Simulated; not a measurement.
# CaCoO2, PBE0: a self-consistent calculation at fixed positions

Program: an electronic-structure code (development build), plane waves with its own PAW datasets. The cell is a known structure type with other elements put in, then strained and with its atoms displaced. It was generated, and needn't be a real material.

## Input

Lengths are in Å, energies in eV and positions fractional. Keys for the starting density, mixing and convergence are left out.

```yaml
crystal:
  lattice:
    - [3.951105, -0.028753, 0.05248]
    - [-0.028753, 3.845094, 0.050018]
    - [0.045244, 0.043122, 3.471781]
  atoms:
    - { symbol: Ca, position: [0.509405, 0.521846, 0.492953] }
    - { symbol: Co, position: [0.008331, 0.998866, 0.003983], spin: 3.0 }
    - { symbol: O, position: [0.50148, 0.008347, 0.008839] }
    - { symbol: O, position: [0.012137, 0.50548, 0.996043] }
kpoints:
  mp_grid: { grid: [5, 5, 5], shift: [0, 0, 0] }
magnetization:
  spin_polarized: true
scf:
  occupations: { method: fermi_dirac, width: 0.0397 }
hamiltonian:
  pseudopotentials: { kind: paw }
  xc: pbe0
basis:
  ecutwfc: 420
```

## Result

- Free energy: -8079.9628 eV per cell, -2019.9907 eV per atom (its zero depends on the PAW datasets)
- Energy extrapolated to zero smearing: -8079.9628 eV per cell
- Valence electrons: 39
- k-points at the start of the run: 63
- Spin: collinear
- Total spin moment of the cell: about 3.0 μB

Electrons near each atom are the smooth valence density's integral over a sphere (radii in Å: Ca 1.40, Co 1.39, O 0.95). The spheres may overlap, only waves up to 11 Å⁻¹ are summed, and the values aren't ionic charges. The spin moments are the program's own, from other spheres that don't overlap.

| Atom | Electrons | Spin moment, μB |
|---|---|---|
| Ca 1 | 8.39 | -0.01 |
| Co 2 | 16.88 | 2.52 |
| O 3 | 5.73 | 0.15 |
| O 4 | 5.74 | 0.15 |

Long-wave Fourier components of the smooth valence density, as its integral over the cell times exp(-iG·r), in electrons:

| h k l | d, Å | Re | Im |
|---|---|---|---|
| 1 0 0 | 3.950 | 7.02 | -0.67 |
| 0 1 0 | 3.844 | 7.11 | 0.93 |
| 0 0 1 | 3.470 | 16.9 | -0.77 |
| 1 -1 0 | 2.776 | 8.57 | -0.31 |
| 1 1 0 | 2.734 | 8.36 | -0.81 |
| 1 0 1 | 2.642 | 16.6 | -0.91 |
| 0 1 1 | 2.609 | 16.4 | -1.07 |
| 1 0 -1 | 2.573 | 16.2 | -1.41 |
| 0 1 -1 | 2.543 | 16.1 | -0.25 |
| 1 1 1 | 2.187 | -0.55 | 0.59 |
| 1 -1 1 | 2.168 | -0.55 | -1.25 |
| 1 -1 -1 | 2.167 | -0.52 | -0.60 |
| 1 1 -1 | 2.110 | -0.23 | 1.18 |
| 2 0 0 | 1.975 | 18.9 | -1.92 |

This state isn't known to be the ground state. A hybrid can settle in a wrong state on a partly filled d or f shell, so these values are doubtful.
